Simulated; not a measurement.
# CuS2, ωPBEh: a self-consistent calculation at fixed positions

Program: an electronic-structure code (development build), plane waves with its own PAW datasets. The cell is a known structure type with other elements put in, at an estimated volume. It was generated, and needn't be a real material.

## Input

Lengths are in Å, energies in eV and positions fractional. Keys for the starting density, mixing and convergence are left out.

```yaml
crystal:
  lattice:
    - [3.30974319, 0.0, 0.0]
    - [-1.6548716, 2.86632466, 0.0]
    - [0.0, 0.0, 4.69746944]
  atoms:
    - { symbol: Cu, position: [0.0, 0.0, 0.0] }
    - { symbol: S, position: [0.3333, 0.6667, 0.7121] }
    - { symbol: S, position: [0.6667, 0.3333, 0.2879] }
kpoints:
  mp_grid: { grid: [4, 4, 3], shift: [0, 0, 0] }
magnetization:
  spin_polarized: false
scf:
  occupations: { method: fermi_dirac }
hamiltonian:
  pseudopotentials: { kind: paw }
  xc: wpbeh
basis:
  ecutwfc: 420
```

## Result

The hybrid ran on the mesh above. Its free energy and density were then corrected to a 6×6×4 mesh, by adding the change that a PBE run showed between the two meshes.

- Free energy: -8429.6852 eV per cell, -2809.8951 eV per atom (its zero depends on the PAW datasets)
- Valence electrons: 31
- k-points at the start of the run: 17
- Spin: not polarised

Electrons near each atom are the smooth valence density's integral over a sphere (radii in Å: Cu 1.40, S 1.32). The spheres may overlap, only waves up to 11 Å⁻¹ are summed, and the values aren't ionic charges.

| Atom | Electrons |
|---|---|
| Cu 1 | 18.97 |
| S 2 | 5.23 |
| S 3 | 5.23 |

Long-wave Fourier components of the smooth valence density, as the integral over the cell of the density times exp(-iG·r), in electrons:

| h k l | d, Å | Re | Im |
|---|---|---|---|
| 0 0 1 | 4.697 | 14.8 | 0.00 |
| 0 1 0 | 2.866 | 11.9 | 0.00 |
| 1 0 0 | 2.866 | 11.9 | 0.00 |
| 1 -1 0 | 2.866 | 11.9 | 0.00 |
| 0 1 1 | 2.447 | 10.7 | 0.00 |
| 0 1 -1 | 2.447 | 16.2 | 0.00 |
| 1 0 1 | 2.447 | 16.2 | 0.00 |
| 1 0 -1 | 2.447 | 10.7 | 0.00 |
| 1 -1 1 | 2.447 | 10.7 | 0.00 |
| 1 -1 -1 | 2.447 | 16.2 | 0.00 |
| 0 0 2 | 2.349 | 10.1 | 0.00 |
| 0 1 2 | 1.817 | 11.3 | 0.00 |
| 0 1 -2 | 1.817 | 10.6 | 0.00 |
| 1 0 2 | 1.817 | 10.6 | 0.00 |

This state isn't known to be the ground state.
